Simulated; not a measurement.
# Cr2O2Br2, r2SCAN: a self-consistent calculation at fixed positions

Program: an electronic-structure code (development build), plane waves with its own PAW datasets. The cell matches entry 1534386 of the Crystallography Open Database, at 1.005 times its volume per atom.

## Input

Lengths are in Å, energies in eV and positions fractional. Keys for the starting density, mixing and convergence are left out.

```yaml
crystal:
  lattice:
    - [3.869697, 0.0, 0.0]
    - [0.0, 3.23760308, 0.0]
    - [0.0, 0.0, 8.37449312]
  atoms:
    - { symbol: Cr, position: [0.25, 0.25, 0.102] }
    - { symbol: Cr, position: [0.75, 0.75, 0.898] }
    - { symbol: O, position: [0.25, 0.75, 0.965] }
    - { symbol: O, position: [0.75, 0.25, 0.035] }
    - { symbol: Br, position: [0.25, 0.75, 0.32] }
    - { symbol: Br, position: [0.75, 0.25, 0.68] }
kpoints:
  mp_grid: { grid: [5, 6, 2], shift: [0.0, 0.0, 0.0] }
magnetization:
  spin_polarized: true
scf:
  occupations: { method: fermi_dirac, width: 0.1107 }
hamiltonian:
  pseudopotentials: { kind: paw }
  xc: r2scan
basis:
  ecutwfc: 500
```

## Result

- Free energy: -13493.6193 eV per cell, -2248.9366 eV per atom (its zero depends on the PAW datasets)
- Energy extrapolated to zero smearing: -13493.6190 eV per cell
- Valence electrons: 54
- k-points at the start of the run: 24
- Spin: collinear
- Total spin moment of the cell: about 6.0 μB

Electrons near each atom are the smooth valence density's integral over a sphere (radii in Å: Cr 1.40, O 0.95, Br 1.40). The spheres may overlap, only waves up to 11 Å⁻¹ are summed, and the values aren't ionic charges. The spin moments are the program's own, from other spheres that don't overlap.

| Atom | Electrons | Spin moment, μB |
|---|---|---|
| Cr 1 | 13.78 | 2.45 |
| Cr 2 | 13.78 | 2.45 |
| O 3 | 5.80 | 0.02 |
| O 4 | 5.80 | 0.02 |
| Br 5 | 6.21 | 0.00 |
| Br 6 | 6.21 | 0.00 |

Long-wave Fourier components of the smooth valence density, as its integral over the cell times exp(-iG·r), in electrons:

| h k l | d, Å | Re | Im |
|---|---|---|---|
| 0 0 1 | 8.374 | 26.9 | 0.00 |
| 0 0 2 | 4.187 | 9.89 | 0.00 |
| 1 0 1 | 3.513 | -16.6 | 0.00 |
| 1 0 -1 | 3.513 | 16.6 | 0.00 |
| 0 1 1 | 3.020 | -7.79 | 0.00 |
| 0 1 -1 | 3.020 | 7.79 | 0.00 |
| 1 0 2 | 2.842 | -9.65 | 0.00 |
| 1 0 -2 | 2.842 | 9.65 | 0.00 |
| 0 0 3 | 2.792 | 5.48 | 0.00 |
| 0 1 2 | 2.561 | -22.5 | 0.00 |
| 0 1 -2 | 2.561 | 22.5 | 0.00 |
| 1 1 0 | 2.483 | -4.75 | 0.00 |
| 1 -1 0 | 2.483 | 4.75 | 0.00 |
| 1 1 1 | 2.381 | -6.62 | 0.00 |

This state isn't known to be the ground state.
